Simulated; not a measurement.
# TaC, PBE: a self-consistent calculation at fixed positions

Program: an electronic-structure code (development build), plane waves with its own PAW datasets. The cell matches entry 1010654 of the Crystallography Open Database, at 1.025 times its volume per atom.

## Input

Lengths are in Å, energies in eV and positions fractional. Keys for the starting density, mixing and convergence are left out.

```yaml
crystal:
  lattice:
    - [0.0, 2.241133, 2.241133]
    - [2.241133, 0.0, 2.241133]
    - [2.241133, 2.241133, 0.0]
  atoms:
    - { symbol: Ta, position: [0.0, 0.0, 0.0] }
    - { symbol: C, position: [0.5, 0.5, 0.5] }
kpoints:
  mp_grid: { grid: [7, 7, 7], shift: [0.0, 0.0, 0.0] }
magnetization:
  spin_polarized: false
scf:
  occupations: { method: fermi_dirac }
  lower_state_search: "off"
hamiltonian:
  pseudopotentials: { kind: paw }
  xc: pbe
basis:
  ecutwfc: 420
```

## Result

- Free energy: -10184.3982 eV per cell, -5092.1991 eV per atom (its zero depends on the PAW datasets)
- Energy extrapolated to zero smearing: -10184.3898 eV per cell
- Valence electrons: 17
- k-points at the start of the run: 20
- Spin: not polarised

Electrons near each atom are the smooth valence density's integral over a sphere (radii in Å: Ta 1.40, C 1.06). The spheres may overlap, only waves up to 11 Å⁻¹ are summed, and the values aren't ionic charges.

| Atom | Electrons |
|---|---|
| Ta 1 | 11.53 |
| C 2 | 4.05 |

Long-wave Fourier components of the smooth valence density, as its integral over the cell times exp(-iG·r), in electrons:

| h k l | d, Å | Re | Im |
|---|---|---|---|
| 0 0 1 | 2.588 | 3.37 | 0.00 |
| 0 1 0 | 2.588 | 3.37 | 0.00 |
| 1 0 0 | 2.588 | 3.37 | 0.00 |
| 1 1 1 | 2.588 | 3.37 | 0.00 |
| 0 1 1 | 2.241 | 5.86 | 0.00 |
| 1 0 1 | 2.241 | 5.86 | 0.00 |
| 1 1 0 | 2.241 | 5.86 | 0.00 |
| 0 1 -1 | 1.585 | 2.46 | 0.00 |
| 1 0 -1 | 1.585 | 2.46 | 0.00 |
| 1 1 2 | 1.585 | 2.46 | 0.00 |
| 1 2 1 | 1.585 | 2.46 | 0.00 |
| 1 -1 0 | 1.585 | 2.46 | 0.00 |
| 2 1 1 | 1.585 | 2.46 | 0.00 |
| 0 1 2 | 1.351 | 0.77 | 0.00 |

This state isn't known to be the ground state.
